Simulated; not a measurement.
# ZrSi2Cd2, PBE: a self-consistent calculation at fixed positions

Program: an electronic-structure code (development build), plane waves with its own PAW datasets. The cell is a known structure type with other elements put in, at an estimated volume, with no exact symmetry. It was generated, and needn't be a real material.

## Input

Lengths are in Å, energies in eV and positions fractional. Keys for the starting density, mixing and convergence are left out.

```yaml
crystal:
  lattice:
    - [-0.0552456, 4.20737402, 0.02834699]
    - [4.11836483, -0.0552456, 0.05635318]
    - [1.95803195, 2.03907862, -5.43013339]
  atoms:
    - { symbol: Zr, position: [0.025298, 0.023454, 0.0053] }
    - { symbol: Si, position: [0.395706, 0.410477, 0.228817] }
    - { symbol: Si, position: [0.62465, 0.545845, 0.778997] }
    - { symbol: Cd, position: [0.753698, 0.24096, 0.475516] }
    - { symbol: Cd, position: [0.145457, 0.827326, 0.475304] }
kpoints:
  mp_grid: { grid: [5, 5, 4], shift: [0.0, 0.5, 0.5] }
magnetization:
  spin_polarized: false
scf:
  occupations: { method: fermi_dirac }
  lower_state_search: "off"
hamiltonian:
  pseudopotentials: { kind: paw }
  xc: pbe
basis:
  ecutwfc: 420
```

## Result

- Free energy: -21961.6894 eV per cell, -4392.3379 eV per atom (its zero depends on the PAW datasets)
- Energy extrapolated to zero smearing: -21961.6475 eV per cell
- Valence electrons: 60
- k-points at the start of the run: 50
- Spin: not polarised

Electrons near each atom are the smooth valence density's integral over a sphere (radii in Å: Zr 1.40, Si 1.40, Cd 1.40). The spheres may overlap, only waves up to 11 Å⁻¹ are summed, and the values aren't ionic charges.

| Atom | Electrons |
|---|---|
| Zr 1 | 9.84 |
| Si 2 | 3.59 |
| Si 3 | 3.50 |
| Cd 4 | 19.22 |
| Cd 5 | 19.26 |

Long-wave Fourier components of the smooth valence density, as its integral over the cell times exp(-iG·r), in electrons:

| h k l | d, Å | Re | Im |
|---|---|---|---|
| 0 0 1 | 5.471 | -24.3 | -5.70 |
| 1 0 0 | 3.945 | 14.5 | 2.22 |
| 1 0 1 | 3.908 | -4.76 | -5.97 |
| 0 1 0 | 3.888 | 12.2 | -3.40 |
| 0 1 1 | 3.818 | -2.92 | -1.13 |
| 1 -1 0 | 2.982 | -11.1 | -11.6 |
| 1 1 1 | 2.903 | -18.2 | -8.51 |
| 1 0 -1 | 2.775 | -2.19 | -2.09 |
| 0 1 -1 | 2.768 | -0.70 | 1.97 |
| 1 0 2 | 2.736 | 12.7 | 3.68 |
| 0 0 2 | 2.735 | 27.5 | 7.39 |
| 0 1 2 | 2.693 | 12.7 | -0.41 |
| 1 -1 1 | 2.629 | 20.8 | 12.3 |
| 1 -1 -1 | 2.607 | 23.1 | 7.46 |

This state isn't known to be the ground state.
